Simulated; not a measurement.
# Pr2Zn4, PBE: a self-consistent calculation at fixed positions

Program: an electronic-structure code (development build), plane waves with its own PAW datasets. The cell is a known structure type with other elements put in, then strained and with its atoms displaced. It was generated, and needn't be a real material.

## Input

Lengths are in Å, energies in eV and positions fractional. Keys for the starting density, mixing and convergence are left out.

```yaml
crystal:
  lattice:
    - [-2.425195, 3.827177, 3.753532]
    - [4.772243, -0.019956, -0.027865]
    - [2.392645, 3.878668, -3.82475]
  atoms:
    - { symbol: Pr, position: [0.299043, 0.032834, 0.195672] }
    - { symbol: Pr, position: [0.693909, 0.926135, 0.815766] }
    - { symbol: Zn, position: [0.270531, 0.339677, 0.573234] }
    - { symbol: Zn, position: [0.886935, 0.309448, 0.234741] }
    - { symbol: Zn, position: [0.726366, 0.66965, 0.414017] }
    - { symbol: Zn, position: [0.117468, 0.683471, 0.768] }
kpoints:
  mp_grid: { grid: [4, 5, 4], shift: [0.0, 0.5, 0.5] }
magnetization:
  spin_polarized: false
scf:
  occupations: { method: fermi_dirac }
  lower_state_search: "off"
hamiltonian:
  pseudopotentials: { kind: paw }
  xc: pbe
basis:
  ecutwfc: 420
```

## Result

- Free energy: -27145.8555 eV per cell, -4524.3093 eV per atom (its zero depends on the PAW datasets)
- Energy extrapolated to zero smearing: -27145.3602 eV per cell
- Valence electrons: 74
- k-points at the start of the run: 40
- Spin: not polarised

Electrons near each atom are the smooth valence density's integral over a sphere (radii in Å: Pr 1.40, Zn 1.40). The spheres may overlap, only waves up to 11 Å⁻¹ are summed, and the values aren't ionic charges.

| Atom | Electrons |
|---|---|
| Pr 1 | 10.38 |
| Pr 2 | 10.37 |
| Zn 3 | 11.25 |
| Zn 4 | 11.21 |
| Zn 5 | 11.25 |
| Zn 6 | 11.20 |

Long-wave Fourier components of the smooth valence density, as its integral over the cell times exp(-iG·r), in electrons:

| h k l | d, Å | Re | Im |
|---|---|---|---|
| 0 0 1 | 5.444 | -9.31 | -1.03 |
| 1 0 0 | 5.342 | 6.72 | -0.39 |
| 1 -1 0 | 4.072 | 0.49 | 1.33 |
| 1 -1 -1 | 4.056 | -7.86 | -0.75 |
| 0 1 1 | 4.041 | -1.26 | -0.01 |
| 0 1 0 | 4.012 | -2.80 | 2.04 |
| 1 0 1 | 3.852 | 10.5 | 0.46 |
| 1 0 -1 | 3.775 | -6.47 | 0.93 |
| 1 -1 1 | 2.803 | -19.8 | -0.20 |
| 0 1 2 | 2.797 | -22.3 | -1.32 |
| 2 -1 0 | 2.789 | -20.8 | 1.77 |
| 1 -1 -2 | 2.786 | 22.3 | -0.58 |
| 2 -1 -1 | 2.769 | -14.7 | 0.10 |
| 0 1 -1 | 2.768 | 21.0 | 1.45 |

This state isn't known to be the ground state.
